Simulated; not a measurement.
# MnO, PBE with spin-orbit coupling: a self-consistent calculation at fixed positions

Program: an electronic-structure code (development build), plane waves with its own PAW datasets. The cell is a known structure type with other elements put in, at an estimated volume. It was generated, and needn't be a real material.

## Input

Lengths are in Å, energies in eV and positions fractional. Keys for the starting density, mixing and convergence are left out.

```yaml
crystal:
  lattice:
    - [0.0, 2.254763, 2.254763]
    - [2.254763, 0.0, 2.254763]
    - [2.254763, 2.254763, 0.0]
  atoms:
    - { symbol: Mn, position: [0.0, 0.0, 0.0], spin: 4.5, spin_axis: [-0.41221, -0.86501, -0.28607] }
    - { symbol: O, position: [0.5, 0.5, 0.5] }
kpoints:
  mp_grid: { grid: [7, 7, 7], shift: [0.0, 0.0, 0.0] }
magnetization:
  noncollinear: true
  spin_orbit: true
scf:
  occupations: { method: cold, width: 0.1391 }
hamiltonian:
  pseudopotentials: { kind: paw_fr }
  xc: pbe
basis:
  ecutwfc: 420
```

## Result

- Free energy: -4466.3108 eV per cell, -2233.1554 eV per atom (its zero depends on the PAW datasets)
- Energy extrapolated to zero smearing: -4466.3094 eV per cell
- Valence electrons: 21
- k-points at the start of the run: 172
- Spin: spinor wavefunctions
- Total spin moment of the cell: about (-2.0, -4.2, -1.4) μB

Electrons near each atom are the smooth valence density's integral over a sphere (radii in Å: Mn 1.40, O 0.95). The spheres may overlap, only waves up to 11 Å⁻¹ are summed, and the values aren't ionic charges. The spin moments are the program's own, under a smooth weight round each atom that overlaps its neighbours', so an atom can show some of a neighbour's spin and they needn't add up to the total.

| Atom | Electrons | Spin moment (x, y, z), μB |
|---|---|---|
| Mn 1 | 14.09 | -1.71, -3.58, -1.19 |
| O 2 | 5.63 | -0.25, -0.53, -0.17 |

Long-wave Fourier components of the smooth valence density, as its integral over the cell times exp(-iG·r), in electrons:

| h k l | d, Å | Re | Im |
|---|---|---|---|
| 0 0 1 | 2.604 | 5.42 | 0.00 |
| 0 1 0 | 2.604 | 5.42 | 0.00 |
| 1 0 0 | 2.604 | 5.42 | 0.00 |
| 1 1 1 | 2.604 | 5.42 | 0.00 |
| 0 1 1 | 2.255 | 12.0 | 0.00 |
| 1 0 1 | 2.255 | 12.0 | 0.00 |
| 1 1 0 | 2.255 | 12.0 | 0.00 |
| 0 1 -1 | 1.594 | 7.82 | 0.00 |
| 1 0 -1 | 1.594 | 7.82 | 0.00 |
| 1 1 2 | 1.594 | 7.82 | 0.00 |
| 1 -1 0 | 1.594 | 7.82 | 0.00 |
| 1 2 1 | 1.594 | 7.82 | 0.00 |
| 2 1 1 | 1.594 | 7.82 | 0.00 |
| 0 1 2 | 1.360 | 3.12 | 0.00 |

This state isn't known to be the ground state.
